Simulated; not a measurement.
# S7C2Hg2, BLYP: a self-consistent calculation at fixed positions

Program: an electronic-structure code (development build), plane waves with its own PAW datasets. The cell is a known structure type with other elements put in, then strained and with its atoms displaced. It was generated, and needn't be a real material.

## Input

Lengths are in Å, energies in eV and positions fractional. Keys for the starting density, mixing and convergence are left out.

```yaml
crystal:
  lattice:
    - [0.04165, 5.464686, -0.20033]
    - [5.164817, -2.693434, 0.099398]
    - [1.852922, 0.285365, -7.302372]
  atoms:
    - { symbol: S, position: [0.795916, 0.052708, 0.763283] }
    - { symbol: S, position: [0.731142, 0.945024, 0.232089] }
    - { symbol: S, position: [0.624661, 0.513796, 0.642206] }
    - { symbol: S, position: [0.091863, 0.470196, 0.359137] }
    - { symbol: C, position: [0.931291, 0.825482, 0.705255] }
    - { symbol: C, position: [0.087, 0.171237, 0.301577] }
    - { symbol: Hg, position: [0.211611, 0.424153, 0.795343] }
    - { symbol: Hg, position: [0.792074, 0.580043, 0.204305] }
    - { symbol: S, position: [0.12153, 0.750679, 0.890391] }
    - { symbol: S, position: [0.383986, 0.265665, 0.106727] }
    - { symbol: S, position: [0.221485, 0.004723, 0.501311] }
kpoints:
  mp_grid: { grid: [4, 4, 3], shift: [0.5, 0.5, 0.0] }
magnetization:
  spin_polarized: false
scf:
  occupations: { method: methfessel_paxton, width: 0.0155 }
  lower_state_search: "off"
hamiltonian:
  pseudopotentials: { kind: paw }
  xc: blyp
basis:
  ecutwfc: 420
```

## Result

- Free energy: -34524.2238 eV per cell, -3138.5658 eV per atom (its zero depends on the PAW datasets)
- Energy extrapolated to zero smearing: -34524.2239 eV per cell
- Valence electrons: 90
- k-points at the start of the run: 24
- Spin: not polarised

Electrons near each atom are the smooth valence density's integral over a sphere (radii in Å: S 1.32, C 1.06, Hg 1.40). The spheres may overlap, only waves up to 11 Å⁻¹ are summed, and the values aren't ionic charges.

| Atom | Electrons |
|---|---|
| S 1 | 5.37 |
| S 2 | 5.31 |
| S 3 | 5.42 |
| S 4 | 5.45 |
| C 5 | 3.88 |
| C 6 | 3.81 |
| Hg 7 | 18.89 |
| Hg 8 | 18.86 |
| S 9 | 5.46 |
| S 10 | 5.41 |
| S 11 | 5.41 |

Long-wave Fourier components of the smooth valence density, as its integral over the cell times exp(-iG·r), in electrons:

| h k l | d, Å | Re | Im |
|---|---|---|---|
| 0 0 1 | 7.287 | 5.50 | 0.22 |
| 0 1 0 | 5.026 | -22.7 | -0.08 |
| 1 -1 0 | 4.800 | 14.8 | -1.81 |
| 1 0 0 | 4.786 | 15.4 | -1.31 |
| 0 1 1 | 4.714 | -1.22 | 0.63 |
| 1 0 1 | 4.383 | 22.4 | 0.51 |
| 1 -1 -1 | 4.109 | 21.4 | 0.32 |
| 1 -1 1 | 3.915 | -20.9 | -0.14 |
| 0 1 -1 | 3.731 | -12.4 | 0.51 |
| 1 0 -1 | 3.704 | -21.6 | -0.14 |
| 0 0 2 | 3.644 | -31.5 | -0.10 |
| 0 1 2 | 3.370 | 21.4 | -0.34 |
| 1 0 2 | 3.192 | 9.75 | -0.41 |
| 1 -1 -2 | 2.978 | 9.87 | -0.62 |

This state isn't known to be the ground state.
